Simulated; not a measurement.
# Au8Tl15Br, r2SCAN: a self-consistent calculation at fixed positions

Program: an electronic-structure code (development build), plane waves with its own PAW datasets. The cell is a crystal's, with a point defect. It was generated, and needn't be a real material.

## Input

Lengths are in Å, energies in eV and positions fractional. Keys for the starting density, mixing and convergence are left out.

```yaml
crystal:
  lattice:
    - [3.50232, 3.54515, 8.201956]
    - [7.078886, -7.240269, 5.500694]
    - [3.679234, 3.671468, -2.865025]
  atoms:
    - { symbol: Au, position: [0.127579, 0.999537, 0.867324] }
    - { symbol: Au, position: [0.114741, 0.50606, 0.873847] }
    - { symbol: Au, position: [0.625964, 0.001416, 0.376752] }
    - { symbol: Au, position: [0.621135, 0.499089, 0.372088] }
    - { symbol: Au, position: [0.380036, 0.00481, 0.632391] }
    - { symbol: Au, position: [0.382805, 0.497696, 0.618219] }
    - { symbol: Au, position: [0.879314, 0.998179, 0.115097] }
    - { symbol: Au, position: [0.872231, 0.496283, 0.119332] }
    - { symbol: Tl, position: [0.329243, 0.255069, 0.491627] }
    - { symbol: Tl, position: [0.330745, 0.753604, 0.487098] }
    - { symbol: Tl, position: [0.838215, 0.244479, 0.984234] }
    - { symbol: Tl, position: [0.826932, 0.754147, 0.992811] }
    - { symbol: Tl, position: [0.086324, 0.085065, 0.417451] }
    - { symbol: Tl, position: [0.073606, 0.595526, 0.418281] }
    - { symbol: Tl, position: [0.576332, 0.094158, 0.926988] }
    - { symbol: Tl, position: [0.583749, 0.593455, 0.917184] }
    - { symbol: Tl, position: [0.164746, 0.252022, 0.013235] }
    - { symbol: Tl, position: [0.171515, 0.744175, 0.999675] }
    - { symbol: Tl, position: [0.660634, 0.257842, 0.516983] }
    - { symbol: Tl, position: [0.663988, 0.753049, 0.509903] }
    - { symbol: Tl, position: [0.41437, 0.413446, 0.084663] }
    - { symbol: Tl, position: [0.427063, 0.909546, 0.081027] }
    - { symbol: Tl, position: [0.911325, 0.415808, 0.581861] }
    - { symbol: Br, position: [0.913366, 0.909629, 0.592851] }
kpoints:
  mp_grid: { grid: [2, 2, 3], shift: [0.0, 0.5, 0.5] }
magnetization:
  spin_polarized: false
scf:
  occupations: { method: gaussian, width: 0.0316 }
  lower_state_search: "off"
hamiltonian:
  pseudopotentials: { kind: paw }
  xc: r2scan
basis:
  ecutwfc: 500
```

## Result

- Free energy: -279980.2109 eV per cell, -11665.8421 eV per atom (its zero depends on the PAW datasets)
- Energy extrapolated to zero smearing: -279980.2057 eV per cell
- Valence electrons: 354
- k-points at the start of the run: 6
- Spin: not polarised

Electrons near each atom are the smooth valence density's integral over a sphere (radii in Å: Au 1.40, Tl 1.40, Br 1.40). The spheres may overlap, only waves up to 11 Å⁻¹ are summed, and the values aren't ionic charges.

| Atom | Electrons |
|---|---|
| Au 1 | 17.89 |
| Au 2 | 17.89 |
| Au 3 | 17.88 |
| Au 4 | 17.93 |
| Au 5 | 17.91 |
| Au 6 | 17.92 |
| Au 7 | 17.86 |
| Au 8 | 17.91 |
| Tl 9 | 11.29 |
| Tl 10 | 11.28 |
| Tl 11 | 11.29 |
| Tl 12 | 11.28 |
| Tl 13 | 11.26 |
| Tl 14 | 11.26 |
| Tl 15 | 11.27 |
| Tl 16 | 11.29 |
| Tl 17 | 11.29 |
| Tl 18 | 11.28 |
| Tl 19 | 11.29 |
| Tl 20 | 11.29 |
| Tl 21 | 11.29 |
| Tl 22 | 11.29 |
| Tl 23 | 11.29 |
| Br 24 | 6.08 |

Long-wave Fourier components of the smooth valence density, as its integral over the cell times exp(-iG·r), in electrons:

| h k l | d, Å | Re | Im |
|---|---|---|---|
| 0 1 0 | 10.143 | -5.14 | -2.34 |
| 1 0 0 | 8.690 | -6.34 | -1.11 |
| 1 1 0 | 8.648 | -3.49 | -5.27 |
| 0 0 1 | 5.695 | 5.57 | -0.04 |
| 0 1 -1 | 5.688 | 3.93 | 3.12 |
| 1 -1 0 | 5.543 | -4.39 | -2.01 |
| 1 2 0 | 5.510 | -1.76 | -4.64 |
| 1 0 1 | 5.141 | 86.9 | 2.85 |
| 0 2 0 | 5.071 | 78.5 | -4.17 |
| 1 1 -1 | 4.951 | -2.06 | 3.73 |
| 2 1 0 | 4.794 | 0.38 | -5.97 |
| 1 -1 1 | 4.589 | 4.59 | -1.42 |
| 1 1 1 | 4.583 | 3.34 | 1.27 |
| 0 1 1 | 4.463 | 5.74 | 2.33 |

This state isn't known to be the ground state.
